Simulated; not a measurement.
# BO4GeLi, PBE: a self-consistent calculation at fixed positions

Program: an electronic-structure code (development build), plane waves with its own PAW datasets. The cell matches entry 4001743 of the Crystallography Open Database, at 1.038 times its volume per atom.

## Input

Lengths are in Å, energies in eV and positions fractional. Keys for the starting density, mixing and convergence are left out.

```yaml
crystal:
  lattice:
    - [0.0, 4.558291, 0.0]
    - [4.558291, 0.0, 0.0]
    - [2.279146, 2.279146, -3.493954]
  atoms:
    - { symbol: B, position: [0.75, 0.25, 0.5] }
    - { symbol: O, position: [0.4177, 0.3012, 0.7358] }
    - { symbol: O, position: [0.6988, 0.1535, 0.2642] }
    - { symbol: O, position: [0.8465, 0.963, 0.7358] }
    - { symbol: O, position: [0.037, 0.5823, 0.2642] }
    - { symbol: Ge, position: [0.0, 0.0, 0.0] }
    - { symbol: Li, position: [0.5, 0.5, 0.0] }
kpoints:
  mp_grid: { grid: [5, 5, 5], shift: [0.0, 0.0, 0.5] }
magnetization:
  spin_polarized: false
scf:
  occupations: { method: fermi_dirac }
  lower_state_search: "off"
hamiltonian:
  pseudopotentials: { kind: paw }
  xc: pbe
basis:
  ecutwfc: 420
```

## Result

- Free energy: -6930.0254 eV per cell, -990.0036 eV per atom (its zero depends on the PAW datasets)
- Energy extrapolated to zero smearing: -6930.0254 eV per cell
- Valence electrons: 44
- k-points at the start of the run: 21
- Spin: not polarised

Electrons near each atom are the smooth valence density's integral over a sphere (radii in Å: B 1.15, O 0.95, Ge 1.40, Li 1.40). The spheres may overlap, only waves up to 11 Å⁻¹ are summed, and the values aren't ionic charges.

| Atom | Electrons |
|---|---|
| B 1 | 4.82 |
| O 2 | 5.87 |
| O 3 | 5.87 |
| O 4 | 5.87 |
| O 5 | 5.87 |
| Ge 6 | 14.75 |
| Li 7 | 3.29 |

Long-wave Fourier components of the smooth valence density, as its integral over the cell times exp(-iG·r), in electrons:

| h k l | d, Å | Re | Im |
|---|---|---|---|
| 0 1 0 | 3.818 | 10.3 | -6.83 |
| 0 1 1 | 3.818 | 10.3 | 6.83 |
| 1 0 0 | 3.818 | 10.3 | 6.83 |
| 1 0 1 | 3.818 | 10.3 | -6.83 |
| 0 0 1 | 3.494 | 9.05 | 0.00 |
| 1 -1 0 | 3.223 | 8.39 | 0.00 |
| 1 1 1 | 3.223 | 8.39 | 0.00 |
| 1 1 2 | 2.369 | 10.8 | -12.8 |
| 1 -1 1 | 2.369 | 10.8 | 12.8 |
| 1 -1 -1 | 2.369 | 10.8 | -12.8 |
| 1 1 0 | 2.369 | 10.8 | 12.8 |
| 0 2 1 | 2.279 | 0.12 | 0.00 |
| 2 0 1 | 2.279 | 0.12 | 0.00 |
| 0 1 2 | 2.074 | 4.63 | 2.33 |

This state isn't known to be the ground state.
